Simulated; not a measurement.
# Rb2Cl6V2, a composed functional: a self-consistent calculation at fixed positions

Program: an electronic-structure code (development build), plane waves with its own PAW datasets. The cell matches entry 1530068 of the Crystallography Open Database, at 1.017 times its volume per atom.

## Input

Lengths are in Å, energies in eV and positions fractional. Keys for the starting density, mixing and convergence are left out.

```yaml
crystal:
  lattice:
    - [7.09152699, 0.0, 0.0]
    - [-3.5457635, 6.14144743, 0.0]
    - [0.0, 0.0, 6.01939995]
  atoms:
    - { symbol: Rb, position: [0.3333, 0.6667, 0.75] }
    - { symbol: Rb, position: [0.6666, 0.3333, 0.25] }
    - { symbol: Cl, position: [0.164, 0.328, 0.25] }
    - { symbol: Cl, position: [0.836, 0.164, 0.75] }
    - { symbol: Cl, position: [0.672, 0.836, 0.25] }
    - { symbol: Cl, position: [0.836, 0.672, 0.75] }
    - { symbol: Cl, position: [0.164, 0.836, 0.25] }
    - { symbol: Cl, position: [0.328, 0.164, 0.75] }
    - { symbol: V, position: [0.0, 0.0, 0.0] }
    - { symbol: V, position: [0.0, 0.0, 0.5] }
kpoints:
  mp_grid: { grid: [3, 3, 3], shift: [0.0, 0.0, 0.0] }
magnetization:
  spin_polarized: false
scf:
  occupations: { method: gaussian, width: 0.0699 }
  lower_state_search: "off"
hamiltonian:
  pseudopotentials: { kind: paw }
  xc: { exchange: { b88: 0.59, rpbe: 0.41 }, correlation: lyp }
basis:
  ecutwfc: 420
```

## Result

- Free energy: -18911.9697 eV per cell, -1891.1970 eV per atom (its zero depends on the PAW datasets)
- Energy extrapolated to zero smearing: -18911.9150 eV per cell
- Valence electrons: 86
- k-points at the start of the run: 8
- Spin: not polarised

Electrons near each atom are the smooth valence density's integral over a sphere (radii in Å: Rb 1.40, Cl 1.28, V 1.40). The spheres may overlap, only waves up to 11 Å⁻¹ are summed, and the values aren't ionic charges.

| Atom | Electrons |
|---|---|
| Rb 1 | 7.43 |
| Rb 2 | 7.43 |
| Cl 3 | 6.26 |
| Cl 4 | 6.26 |
| Cl 5 | 6.26 |
| Cl 6 | 6.26 |
| Cl 7 | 6.26 |
| Cl 8 | 6.26 |
| V 9 | 11.97 |
| V 10 | 11.97 |

Long-wave Fourier components of the smooth valence density, as its integral over the cell times exp(-iG·r), in electrons:

| h k l | d, Å | Re | Im |
|---|---|---|---|
| 0 1 0 | 6.141 | 22.3 | 0.00 |
| 1 0 0 | 6.141 | 22.3 | 0.00 |
| 1 -1 0 | 6.141 | 22.3 | 0.00 |
| 0 1 1 | 4.299 | -1.73 | 0.00 |
| 0 1 -1 | 4.299 | 1.73 | 0.00 |
| 1 0 1 | 4.299 | 1.73 | 0.00 |
| 1 0 -1 | 4.299 | -1.73 | 0.00 |
| 1 -1 1 | 4.299 | -1.73 | 0.00 |
| 1 -1 -1 | 4.299 | 1.73 | 0.00 |
| 1 1 0 | 3.546 | 19.8 | 0.00 |
| 1 -2 0 | 3.546 | 19.8 | 0.00 |
| 2 -1 0 | 3.546 | 19.8 | 0.01 |
| 0 2 0 | 3.071 | 1.78 | 0.00 |
| 2 0 0 | 3.071 | 1.79 | 0.00 |

This state isn't known to be the ground state.
